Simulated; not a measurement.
# O6F2Be4B2, LDA: a self-consistent calculation at fixed positions

Program: an electronic-structure code (development build), plane waves with its own PAW datasets. The cell matches entry 1511453 of the Crystallography Open Database, at 1.012 times its volume per atom.

## Input

Lengths are in Å, energies in eV and positions fractional. Keys for the starting density, mixing and convergence are left out.

```yaml
crystal:
  lattice:
    - [3.858268, 2.228028, 0.0]
    - [3.858268, -2.228028, 0.0]
    - [2.564767, 0.0, -8.34729]
  atoms:
    - { symbol: O, position: [0.0608, 0.9392, 0.25] }
    - { symbol: O, position: [0.9392, 0.0608, 0.75] }
    - { symbol: F, position: [0.5, 0.0, 0.0] }
    - { symbol: F, position: [0.0, 0.5, 0.5] }
    - { symbol: Be, position: [0.4378, 0.9356, 0.1814] }
    - { symbol: Be, position: [0.0644, 0.5622, 0.3186] }
    - { symbol: Be, position: [0.5622, 0.0644, 0.8186] }
    - { symbol: Be, position: [0.9356, 0.4378, 0.6814] }
    - { symbol: B, position: [0.7503, 0.2497, 0.25] }
    - { symbol: B, position: [0.2497, 0.7503, 0.75] }
    - { symbol: O, position: [0.5602, 0.7486, 0.7522] }
    - { symbol: O, position: [0.2514, 0.4398, 0.7478] }
    - { symbol: O, position: [0.4398, 0.2514, 0.2478] }
    - { symbol: O, position: [0.7486, 0.5602, 0.2522] }
kpoints:
  mp_grid: { grid: [5, 5, 2], shift: [0.0, 0.0, 0.0] }
magnetization:
  spin_polarized: false
scf:
  occupations: { method: fermi_dirac }
  lower_state_search: "off"
hamiltonian:
  pseudopotentials: { kind: paw }
  xc: lda
basis:
  ecutwfc: 420
```

## Result

- Free energy: -5590.8457 eV per cell, -399.3461 eV per atom (its zero depends on the PAW datasets)
- Energy extrapolated to zero smearing: -5590.8457 eV per cell
- Valence electrons: 64
- k-points at the start of the run: 18
- Spin: not polarised

Electrons near each atom are the smooth valence density's integral over a sphere (radii in Å: O 0.95, F 0.96, Be 1.31, B 1.15). The spheres may overlap, only waves up to 11 Å⁻¹ are summed, and the values aren't ionic charges.

| Atom | Electrons |
|---|---|
| O 1 | 5.97 |
| O 2 | 5.97 |
| F 3 | 6.82 |
| F 4 | 6.82 |
| Be 5 | 4.92 |
| Be 6 | 4.92 |
| Be 7 | 4.92 |
| Be 8 | 4.92 |
| B 9 | 5.21 |
| B 10 | 5.21 |
| O 11 | 5.95 |
| O 12 | 5.95 |
| O 13 | 5.95 |
| O 14 | 5.95 |

Long-wave Fourier components of the smooth valence density, as the integral over the cell of the density times exp(-iG·r), in electrons:

| h k l | d, Å | Re | Im |
|---|---|---|---|
| 0 0 2 | 4.174 | -25.0 | 0.00 |
| 0 1 0 | 3.814 | -0.11 | 0.00 |
| 1 0 0 | 3.814 | -0.11 | 0.00 |
| 1 1 0 | 3.688 | -8.28 | 0.00 |
| 0 1 1 | 3.687 | 8.72 | 0.00 |
| 1 0 1 | 3.687 | -8.72 | 0.00 |
| 0 1 -1 | 3.286 | 16.6 | 0.00 |
| 1 0 -1 | 3.286 | -16.6 | 0.00 |
| 1 1 2 | 3.283 | -16.3 | 0.00 |
| 0 1 2 | 3.056 | -0.25 | 0.00 |
| 1 0 2 | 3.056 | -0.25 | 0.00 |
| 0 1 -2 | 2.624 | 0.38 | 0.00 |
| 1 0 -2 | 2.624 | 0.38 | 0.00 |
| 1 1 -2 | 2.432 | -12.8 | 0.00 |

This state isn't known to be the ground state.
